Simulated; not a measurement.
# Mg2Cd6, a composed functional: a self-consistent calculation at fixed positions

Program: an electronic-structure code (development build), plane waves with its own PAW datasets. The cell is strained, with displaced atoms. It was generated, and needn't be a real material.

## Input

Lengths are in Å, energies in eV and positions fractional. Keys for the starting density, mixing and convergence are left out.

```yaml
crystal:
  lattice:
    - [6.185504, -0.04873, -0.155807]
    - [-3.134953, 5.371083, 0.022942]
    - [-0.126098, -0.051363, 5.003337]
  atoms:
    - { symbol: Mg, position: [0.299831, 0.63681, 0.244303] }
    - { symbol: Mg, position: [0.666285, 0.335736, 0.766873] }
    - { symbol: Cd, position: [0.80902, 0.664203, 0.228231] }
    - { symbol: Cd, position: [0.136926, 0.845029, 0.707685] }
    - { symbol: Cd, position: [0.312247, 0.179796, 0.273118] }
    - { symbol: Cd, position: [0.095979, 0.338234, 0.775333] }
    - { symbol: Cd, position: [0.879316, 0.22253, 0.246301] }
    - { symbol: Cd, position: [0.674378, 0.841602, 0.746471] }
kpoints:
  mp_grid: { grid: [2, 2, 2], shift: [0, 0, 0] }
magnetization:
  spin_polarized: false
scf:
  occupations: { method: fermi_dirac }
hamiltonian:
  pseudopotentials: { kind: paw }
  xc:
    exchange: pbe
    correlation: pbe
    exx: { coeff: 0.118, omega: 0.217 }
basis:
  ecutwfc: 420
```

## Result

The hybrid ran on the mesh above. Its free energy and density were then corrected to a 4×4×4 mesh, by adding the change that a PBE run showed between the two meshes.

- Free energy: -53384.4356 eV per cell, -6673.0545 eV per atom (its zero depends on the PAW datasets)
- Valence electrons: 140
- k-points at the start of the run: 8
- Spin: not polarised

Electrons near each atom are the smooth valence density's integral over a sphere (radii in Å: Mg 1.40, Cd 1.40). The spheres may overlap, only waves up to 11 Å⁻¹ are summed, and the values aren't ionic charges.

| Atom | Electrons |
|---|---|
| Mg 1 | 8.96 |
| Mg 2 | 8.94 |
| Cd 3 | 18.81 |
| Cd 4 | 18.79 |
| Cd 5 | 18.79 |
| Cd 6 | 18.90 |
| Cd 7 | 18.91 |
| Cd 8 | 18.79 |

Long-wave Fourier components of the smooth valence density, as its integral over the cell times exp(-iG·r), in electrons:

| h k l | d, Å | Re | Im |
|---|---|---|---|
| 1 -1 0 | 5.388 | 9.04 | 3.39 |
| 0 1 0 | 5.345 | 1.45 | -4.61 |
| 1 0 0 | 5.312 | 22.9 | 3.75 |
| 0 0 1 | 4.998 | -0.69 | -0.51 |
| 1 0 -1 | 3.742 | -1.86 | 3.30 |
| 1 -1 -1 | 3.727 | 11.2 | 12.1 |
| 0 1 -1 | 3.690 | 9.11 | -11.1 |
| 0 1 1 | 3.613 | -21.4 | 5.67 |
| 1 -1 1 | 3.605 | -10.9 | -0.46 |
| 1 0 1 | 3.546 | 3.46 | 8.57 |
| 1 -2 0 | 3.109 | -10.2 | -14.6 |
| 2 -1 0 | 3.090 | -16.8 | 9.71 |
| 1 1 0 | 3.065 | -15.0 | -11.0 |
| 2 -2 0 | 2.694 | -45.1 | -18.0 |

This state isn't known to be the ground state.
